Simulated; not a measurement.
# Pb3La, PBE: a self-consistent calculation at fixed positions

Program: an electronic-structure code (development build), plane waves with its own PAW datasets. The cell is a known structure type with other elements put in, at an estimated volume. It was generated, and needn't be a real material.

## Input

Lengths are in Å, energies in eV and positions fractional. Keys for the starting density, mixing and convergence are left out.

```yaml
crystal:
  lattice:
    - [4.833996, 0.0, 0.0]
    - [0.0, 4.833996, 0.0]
    - [0.0, 0.0, 4.833996]
  atoms:
    - { symbol: Pb, position: [0.0, 0.5, 0.5] }
    - { symbol: Pb, position: [0.5, 0.0, 0.5] }
    - { symbol: Pb, position: [0.5, 0.5, 0.0] }
    - { symbol: La, position: [0.0, 0.0, 0.0] }
kpoints:
  mp_grid: { grid: [4, 4, 4], shift: [0.0, 0.0, 0.0] }
magnetization:
  spin_polarized: false
scf:
  occupations: { method: methfessel_paxton, width: 0.0293 }
  lower_state_search: "off"
hamiltonian:
  pseudopotentials: { kind: paw }
  xc: pbe
basis:
  ecutwfc: 420
```

## Result

- Free energy: -41970.8089 eV per cell, -10492.7022 eV per atom (its zero depends on the PAW datasets)
- Energy extrapolated to zero smearing: -41970.8088 eV per cell
- Valence electrons: 53
- k-points at the start of the run: 10
- Spin: not polarised

Electrons near each atom are the smooth valence density's integral over a sphere (radii in Å: Pb 1.40, La 1.40). The spheres may overlap, only waves up to 11 Å⁻¹ are summed, and the values aren't ionic charges.

| Atom | Electrons |
|---|---|
| Pb 1 | 12.09 |
| Pb 2 | 12.09 |
| Pb 3 | 12.09 |
| La 4 | 8.25 |

Long-wave Fourier components of the smooth valence density, as its integral over the cell times exp(-iG·r), in electrons:

| h k l | d, Å | Re | Im |
|---|---|---|---|
| 0 0 1 | 4.834 | -3.57 | 0.00 |
| 0 1 0 | 4.834 | -3.57 | 0.00 |
| 1 0 0 | 4.834 | -3.57 | 0.00 |
| 0 1 1 | 3.418 | -3.67 | 0.00 |
| 0 1 -1 | 3.418 | -3.67 | 0.00 |
| 1 0 1 | 3.418 | -3.67 | 0.00 |
| 1 0 -1 | 3.418 | -3.67 | 0.00 |
| 1 1 0 | 3.418 | -3.67 | 0.00 |
| 1 -1 0 | 3.418 | -3.67 | 0.00 |
| 1 1 1 | 2.791 | 24.1 | 0.00 |
| 1 1 -1 | 2.791 | 24.1 | 0.00 |
| 1 -1 1 | 2.791 | 24.1 | 0.00 |
| 1 -1 -1 | 2.791 | 24.1 | 0.00 |
| 0 0 2 | 2.417 | 19.7 | 0.00 |

This state isn't known to be the ground state.
